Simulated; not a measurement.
# TlCd2Se2, PBE: a self-consistent calculation at fixed positions

Program: an electronic-structure code (development build), plane waves with its own PAW datasets. The cell is a known structure type with other elements put in, at an estimated volume. It was generated, and needn't be a real material.

## Input

Lengths are in Å, energies in eV and positions fractional. Keys for the starting density, mixing and convergence are left out.

```yaml
crystal:
  lattice:
    - [0.0, 4.182141, 0.0]
    - [4.182141, 0.0, 0.0]
    - [2.091071, 2.091071, -7.406911]
  atoms:
    - { symbol: Tl, position: [0.0, 0.0, 0.0] }
    - { symbol: Cd, position: [0.75, 0.25, 0.5] }
    - { symbol: Cd, position: [0.25, 0.75, 0.5] }
    - { symbol: Se, position: [0.36, 0.36, 0.28] }
    - { symbol: Se, position: [0.64, 0.64, 0.72] }
kpoints:
  mp_grid: { grid: [5, 5, 3], shift: [0.0, 0.0, 0.5] }
magnetization:
  spin_polarized: false
scf:
  occupations: { method: gaussian, width: 0.0206 }
  lower_state_search: "off"
hamiltonian:
  pseudopotentials: { kind: paw }
  xc: pbe
basis:
  ecutwfc: 420
```

## Result

- Free energy: -38891.9903 eV per cell, -7778.3981 eV per atom (its zero depends on the PAW datasets)
- Energy extrapolated to zero smearing: -38891.9899 eV per cell
- Valence electrons: 85
- k-points at the start of the run: 24
- Spin: not polarised

Electrons near each atom are the smooth valence density's integral over a sphere (radii in Å: Tl 1.40, Cd 1.40, Se 1.40). The spheres may overlap, only waves up to 11 Å⁻¹ are summed, and the values aren't ionic charges.

| Atom | Electrons |
|---|---|
| Tl 1 | 11.11 |
| Cd 2 | 18.92 |
| Cd 3 | 18.92 |
| Se 4 | 15.06 |
| Se 5 | 15.06 |

Long-wave Fourier components of the smooth valence density, as its integral over the cell times exp(-iG·r), in electrons:

| h k l | d, Å | Re | Im |
|---|---|---|---|
| 0 0 1 | 7.407 | -31.1 | 0.00 |
| 0 1 1 | 4.025 | -7.37 | 0.00 |
| 1 0 1 | 4.025 | -7.37 | 0.00 |
| 0 1 0 | 4.025 | -7.37 | 0.00 |
| 1 0 0 | 4.025 | -7.37 | 0.00 |
| 0 0 2 | 3.704 | 15.9 | 0.00 |
| 0 1 2 | 3.191 | 27.2 | 0.00 |
| 1 0 2 | 3.191 | 27.2 | 0.00 |
| 0 1 -1 | 3.191 | 27.2 | 0.00 |
| 1 0 -1 | 3.191 | 27.2 | 0.00 |
| 1 -1 0 | 2.957 | 1.73 | 0.00 |
| 1 1 1 | 2.957 | 1.72 | 0.00 |
| 1 1 0 | 2.746 | 27.6 | 0.00 |
| 1 1 2 | 2.746 | 27.6 | 0.00 |

This state isn't known to be the ground state.
